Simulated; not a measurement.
# Ta2C7SrLi2, r2SCAN with spin-orbit coupling: a self-consistent calculation at fixed positions

Program: an electronic-structure code (development build), plane waves with its own PAW datasets. The cell is a known structure type with other elements put in, at an estimated volume. It was generated, and needn't be a real material.

## Input

Lengths are in Å, energies in eV and positions fractional. Keys for the starting density, mixing and convergence are left out.

```yaml
crystal:
  lattice:
    - [0.0, 3.902417, 0.0]
    - [3.902417, 0.0, 0.0]
    - [1.951209, 1.951209, -8.990607]
  atoms:
    - { symbol: Ta, position: [0.38532, 0.38532, 0.22936] }
    - { symbol: Ta, position: [0.61468, 0.61468, 0.77064] }
    - { symbol: C, position: [0.2817, 0.2817, 0.4366] }
    - { symbol: C, position: [0.7183, 0.7183, 0.5634] }
    - { symbol: C, position: [0.6014, 0.1014, 0.7972] }
    - { symbol: C, position: [0.1014, 0.6014, 0.7972] }
    - { symbol: C, position: [0.3986, 0.8986, 0.2028] }
    - { symbol: C, position: [0.8986, 0.3986, 0.2028] }
    - { symbol: Sr, position: [0.0, 0.0, 0.0] }
    - { symbol: C, position: [0.5, 0.5, 0.0] }
    - { symbol: Li, position: [0.75, 0.25, 0.5] }
    - { symbol: Li, position: [0.25, 0.75, 0.5] }
kpoints:
  mp_grid: { grid: [5, 5, 2], shift: [0.5, 0.5, 0.0] }
magnetization:
  noncollinear: true
  spin_orbit: true
scf:
  occupations: { method: fermi_dirac }
hamiltonian:
  pseudopotentials: { kind: paw_fr }
  xc: r2scan
basis:
  ecutwfc: 500
```

## Result

- Free energy: -25543.9735 eV per cell, -2128.6645 eV per atom (its zero depends on the PAW datasets)
- Energy extrapolated to zero smearing: -25543.8650 eV per cell
- Valence electrons: 70
- k-points at the start of the run: 18
- Spin: spinor wavefunctions, with every site's spin moment under 0.01 μB

Electrons near each atom are the smooth valence density's integral over a sphere (radii in Å: Ta 1.40, C 1.06, Sr 1.40, Li 1.40). The spheres may overlap, only waves up to 11 Å⁻¹ are summed, and the values aren't ionic charges.

| Atom | Electrons |
|---|---|
| Ta 1 | 12.83 |
| Ta 2 | 12.83 |
| C 3 | 3.73 |
| C 4 | 3.73 |
| C 5 | 3.79 |
| C 6 | 3.79 |
| C 7 | 3.79 |
| C 8 | 3.79 |
| Sr 9 | 8.31 |
| C 10 | 3.64 |
| Li 11 | 3.61 |
| Li 12 | 3.61 |

Long-wave Fourier components of the smooth valence density, as its integral over the cell times exp(-iG·r), in electrons:

| h k l | d, Å | Re | Im |
|---|---|---|---|
| 0 0 1 | 8.991 | 7.62 | 0.00 |
| 0 0 2 | 4.495 | -9.50 | 0.00 |
| 0 1 0 | 3.814 | -10.6 | 0.00 |
| 0 1 1 | 3.814 | -10.6 | 0.00 |
| 1 0 0 | 3.814 | -10.6 | 0.00 |
| 1 0 1 | 3.814 | -10.6 | 0.00 |
| 0 1 2 | 3.270 | 13.6 | 0.00 |
| 0 1 -1 | 3.270 | 13.6 | 0.00 |
| 1 0 2 | 3.270 | 13.6 | 0.00 |
| 1 0 -1 | 3.270 | 13.6 | 0.00 |
| 0 0 3 | 2.997 | -10.8 | 0.00 |
| 1 1 1 | 2.759 | 10.5 | 0.00 |
| 1 -1 0 | 2.759 | 10.5 | 0.00 |
| 0 1 3 | 2.645 | 8.85 | 0.00 |

A later search on this cell and these settings reached a lower state, so the state above isn't the ground state.
